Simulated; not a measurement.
# Nb8Ir8Ge8, BLYP: a self-consistent calculation at fixed positions

Program: an electronic-structure code (development build), plane waves with its own PAW datasets. The cell is a crystal's, with a point defect. It was generated, and needn't be a real material.

## Input

Lengths are in Å, energies in eV and positions fractional. Keys for the starting density, mixing and convergence are left out.

```yaml
crystal:
  lattice:
    - [6.613323, 0.037748, -0.04315]
    - [0.045522, 7.769919, 0.323145]
    - [-0.049543, 0.307657, 7.352612]
  atoms:
    - { symbol: Nb, position: [0.983612, 0.128907, 0.677666] }
    - { symbol: Nb, position: [0.976226, 0.624629, 0.67556] }
    - { symbol: Nb, position: [0.522497, 0.380457, 0.180464] }
    - { symbol: Nb, position: [0.524516, 0.874152, 0.179845] }
    - { symbol: Nb, position: [0.477043, 0.123118, 0.83343] }
    - { symbol: Nb, position: [0.474995, 0.630486, 0.821907] }
    - { symbol: Nb, position: [0.023895, 0.375951, 0.313768] }
    - { symbol: Nb, position: [0.027526, 0.874355, 0.317304] }
    - { symbol: Ir, position: [0.357045, 0.120779, 0.441508] }
    - { symbol: Ir, position: [0.354251, 0.626255, 0.439138] }
    - { symbol: Ir, position: [0.145154, 0.382698, 0.931207] }
    - { symbol: Ir, position: [0.139038, 0.874837, 0.94199] }
    - { symbol: Ir, position: [0.852377, 0.120658, 0.05906] }
    - { symbol: Ir, position: [0.857051, 0.631561, 0.059016] }
    - { symbol: Ge, position: [0.649247, 0.370726, 0.563921] }
    - { symbol: Ir, position: [0.637368, 0.876387, 0.555563] }
    - { symbol: Ge, position: [0.739393, 0.123898, 0.368685] }
    - { symbol: Ge, position: [0.747396, 0.627691, 0.378722] }
    - { symbol: Ge, position: [0.761347, 0.359356, 0.873677] }
    - { symbol: Ge, position: [0.759773, 0.882112, 0.879505] }
    - { symbol: Ge, position: [0.23998, 0.121539, 0.127681] }
    - { symbol: Ge, position: [0.236764, 0.621815, 0.129768] }
    - { symbol: Ge, position: [0.248834, 0.377657, 0.623055] }
    - { symbol: Ir, position: [0.264573, 0.873741, 0.625733] }
kpoints:
  mp_grid: { grid: [3, 3, 3], shift: [0.5, 0.5, 0.0] }
magnetization:
  spin_polarized: false
scf:
  occupations: { method: methfessel_paxton, width: 0.1767 }
  lower_state_search: "off"
hamiltonian:
  pseudopotentials: { kind: paw }
  xc: blyp
basis:
  ecutwfc: 420
```

## Result

- Free energy: -166650.9180 eV per cell, -6943.7882 eV per atom (its zero depends on the PAW datasets)
- Energy extrapolated to zero smearing: -166650.9176 eV per cell
- Valence electrons: 352
- k-points at the start of the run: 14
- Spin: not polarised

Electrons near each atom are the smooth valence density's integral over a sphere (radii in Å: Nb 1.40, Ir 1.40, Ge 1.40). The spheres may overlap, only waves up to 11 Å⁻¹ are summed, and the values aren't ionic charges.

| Atom | Electrons |
|---|---|
| Nb 1 | 11.33 |
| Nb 2 | 11.37 |
| Nb 3 | 11.29 |
| Nb 4 | 11.32 |
| Nb 5 | 11.37 |
| Nb 6 | 11.31 |
| Nb 7 | 11.33 |
| Nb 8 | 11.34 |
| Ir 9 | 16.38 |
| Ir 10 | 16.32 |
| Ir 11 | 16.28 |
| Ir 12 | 16.34 |
| Ir 13 | 16.38 |
| Ir 14 | 16.27 |
| Ge 15 | 13.32 |
| Ir 16 | 16.33 |
| Ge 17 | 13.70 |
| Ge 18 | 13.61 |
| Ge 19 | 13.70 |
| Ge 20 | 13.78 |
| Ge 21 | 13.67 |
| Ge 22 | 13.78 |
| Ge 23 | 13.70 |
| Ir 24 | 16.60 |

Long-wave Fourier components of the smooth valence density, as the integral over the cell of the density times exp(-iG·r), in electrons:

| h k l | d, Å | Re | Im |
|---|---|---|---|
| 0 1 0 | 7.749 | 5.65 | 4.71 |
| 0 0 1 | 7.333 | 1.33 | -0.28 |
| 1 0 0 | 6.612 | 2.69 | -4.87 |
| 0 1 1 | 5.563 | -0.01 | -2.18 |
| 0 1 -1 | 5.117 | -0.93 | -3.26 |
| 1 1 0 | 5.061 | -1.50 | 0.69 |
| 1 -1 0 | 5.000 | -5.69 | 3.31 |
| 1 0 -1 | 4.945 | 29.6 | 3.36 |
| 1 0 1 | 4.877 | 34.0 | 5.03 |
| 1 -1 -1 | 4.261 | 3.65 | 1.94 |
| 1 1 1 | 4.253 | 5.07 | 5.06 |
| 1 1 -1 | 4.083 | 0.28 | 4.56 |
| 1 -1 1 | 4.012 | 0.37 | -2.70 |
| 0 2 0 | 3.875 | 0.35 | -0.34 |

This state isn't known to be the ground state.
